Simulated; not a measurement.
# AlTiCu2, PBE: a self-consistent calculation at fixed positions

Program: an electronic-structure code (development build), plane waves with its own PAW datasets. The cell is strained, with displaced atoms. It was generated, and needn't be a real material.

## Input

Lengths are in Å, energies in eV and positions fractional. Keys for the starting density, mixing and convergence are left out.

```yaml
crystal:
  lattice:
    - [-0.118614, 2.901749, 2.865754]
    - [2.871811, -0.104344, 2.851485]
    - [2.91146, 2.927128, -0.143993]
  atoms:
    - { symbol: Al, position: [0.981929, 0.019599, 0.992523] }
    - { symbol: Ti, position: [0.529842, 0.481973, 0.4908] }
    - { symbol: Cu, position: [0.220268, 0.284091, 0.240289] }
    - { symbol: Cu, position: [0.77805, 0.717178, 0.757851] }
kpoints:
  mp_grid: { grid: [5, 5, 5], shift: [0.5, 0.0, 0.0] }
magnetization:
  spin_polarized: false
scf:
  occupations: { method: fermi_dirac }
  lower_state_search: "off"
hamiltonian:
  pseudopotentials: { kind: paw }
  xc: pbe
basis:
  ecutwfc: 420
```

## Result

- Free energy: -16288.3485 eV per cell, -4072.0871 eV per atom (its zero depends on the PAW datasets)
- Energy extrapolated to zero smearing: -16288.3234 eV per cell
- Valence electrons: 53
- k-points at the start of the run: 63
- Spin: not polarised

Electrons near each atom are the smooth valence density's integral over a sphere (radii in Å: Al 1.40, Ti 1.40, Cu 1.40). The spheres may overlap, only waves up to 11 Å⁻¹ are summed, and the values aren't ionic charges.

| Atom | Electrons |
|---|---|
| Al 1 | 2.54 |
| Ti 2 | 11.20 |
| Cu 3 | 19.02 |
| Cu 4 | 19.02 |

Long-wave Fourier components of the smooth valence density, as the integral over the cell of the density times exp(-iG·r), in electrons:

| h k l | d, Å | Re | Im |
|---|---|---|---|
| 0 0 1 | 3.485 | -5.52 | -0.42 |
| 1 0 0 | 3.445 | -1.49 | 1.67 |
| 0 1 0 | 3.422 | -13.6 | -1.01 |
| 1 1 1 | 3.264 | -7.84 | 0.15 |
| 1 0 1 | 2.964 | -20.5 | -1.17 |
| 0 1 1 | 2.947 | -21.0 | 1.15 |
| 1 1 0 | 2.925 | -21.2 | -0.58 |
| 1 0 -1 | 2.135 | 28.5 | -1.26 |
| 0 1 -1 | 2.130 | 28.0 | 0.07 |
| 1 -1 0 | 2.120 | 26.7 | -1.33 |
| 1 1 2 | 2.061 | 27.9 | 0.50 |
| 2 1 1 | 2.037 | 27.1 | -0.72 |
| 1 2 1 | 2.022 | 27.1 | 0.55 |
| 1 1 -1 | 1.812 | -6.10 | 0.57 |

This state isn't known to be the ground state.
